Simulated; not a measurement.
# O10RbNb3Sr2, a composed functional: a self-consistent calculation at fixed positions

Program: an electronic-structure code (development build), plane waves with its own PAW datasets. The cell is strained, with displaced atoms. It was generated, and needn't be a real material.

## Input

Lengths are in Å, energies in eV and positions fractional. Keys for the starting density, mixing and convergence are left out.

```yaml
crystal:
  lattice:
    - [4.01805797, -0.01574383, 0.05966262]
    - [-0.01574383, 3.86563467, 0.03562819]
    - [0.23395334, 0.13970781, 15.13510449]
  atoms:
    - { symbol: O, position: [0.00133541, 0.5047571, 0.26233743] }
    - { symbol: O, position: [0.49189132, 0.9904223, 0.25882888] }
    - { symbol: O, position: [0.99006252, 0.50096751, 0.73650996] }
    - { symbol: O, position: [0.51202107, 0.99962258, 0.73154694] }
    - { symbol: O, position: [0.99846821, 0.98240983, 0.40171206] }
    - { symbol: O, position: [0.00765314, 0.00036789, 0.60648357] }
    - { symbol: Rb, position: [0.50386318, 0.51294136, 0.50229287] }
    - { symbol: O, position: [0.98593744, 0.50506902, 0.00099085] }
    - { symbol: O, position: [0.51173334, 0.99220879, 0.99542835] }
    - { symbol: Nb, position: [0.02855431, 0.97775389, 0.99730695] }
    - { symbol: Nb, position: [0.98107165, 0.99789475, 0.28550686] }
    - { symbol: Nb, position: [0.99679187, 0.00713565, 0.71232918] }
    - { symbol: Sr, position: [0.52044891, 0.50968418, 0.14417832] }
    - { symbol: Sr, position: [0.50650523, 0.50147388, 0.84884516] }
    - { symbol: O, position: [0.99518614, 0.98779825, 0.12938268] }
    - { symbol: O, position: [0.99546126, 0.01297325, 0.86519743] }
kpoints:
  mp_grid: { grid: [5, 5, 2], shift: [0.5, 0.0, 0.0] }
magnetization:
  spin_polarized: false
scf:
  occupations: { method: gaussian, width: 0.2761 }
  lower_state_search: "off"
hamiltonian:
  pseudopotentials: { kind: paw }
  xc:
    exchange: { pbe: { weight: 1.0, kappa: 0.69, mu: 0.2265 } }
    correlation: pbe
basis:
  ecutwfc: 420
```

## Result

- Free energy: -29717.9031 eV per cell, -1857.3689 eV per atom (its zero depends on the PAW datasets)
- Energy extrapolated to zero smearing: -29717.9031 eV per cell
- Valence electrons: 128
- k-points at the start of the run: 26
- Spin: not polarised

Electrons near each atom are the smooth valence density's integral over a sphere (radii in Å: O 0.95, Rb 1.40, Nb 1.40, Sr 1.40). The spheres may overlap, only waves up to 11 Å⁻¹ are summed, and the values aren't ionic charges.

| Atom | Electrons |
|---|---|
| O 1 | 5.80 |
| O 2 | 5.74 |
| O 3 | 5.82 |
| O 4 | 5.76 |
| O 5 | 5.72 |
| O 6 | 5.96 |
| Rb 7 | 7.43 |
| O 8 | 5.84 |
| O 9 | 5.76 |
| Nb 10 | 12.23 |
| Nb 11 | 12.23 |
| Nb 12 | 12.96 |
| Sr 13 | 8.05 |
| Sr 14 | 8.06 |
| O 15 | 5.70 |
| O 16 | 5.70 |

Long-wave Fourier components of the smooth valence density, as its integral over the cell times exp(-iG·r), in electrons:

| h k l | d, Å | Re | Im |
|---|---|---|---|
| 0 0 1 | 15.128 | 18.1 | 1.04 |
| 0 0 2 | 7.564 | -15.3 | -1.03 |
| 0 0 3 | 5.043 | 13.8 | -0.05 |
| 1 0 0 | 4.016 | 28.4 | 2.21 |
| 1 0 1 | 3.912 | 1.83 | -0.03 |
| 0 1 0 | 3.865 | 28.1 | 3.24 |
| 1 0 -1 | 3.853 | 1.05 | -0.21 |
| 0 0 4 | 3.782 | 24.2 | 1.65 |
| 0 1 1 | 3.762 | 3.36 | 1.35 |
| 0 1 -1 | 3.728 | -0.69 | 0.56 |
| 1 0 2 | 3.593 | -6.19 | -1.88 |
| 1 0 -2 | 3.504 | -6.25 | -2.43 |
| 0 1 2 | 3.468 | -5.76 | 1.68 |
| 0 1 -2 | 3.416 | -6.16 | 1.76 |

This state isn't known to be the ground state.
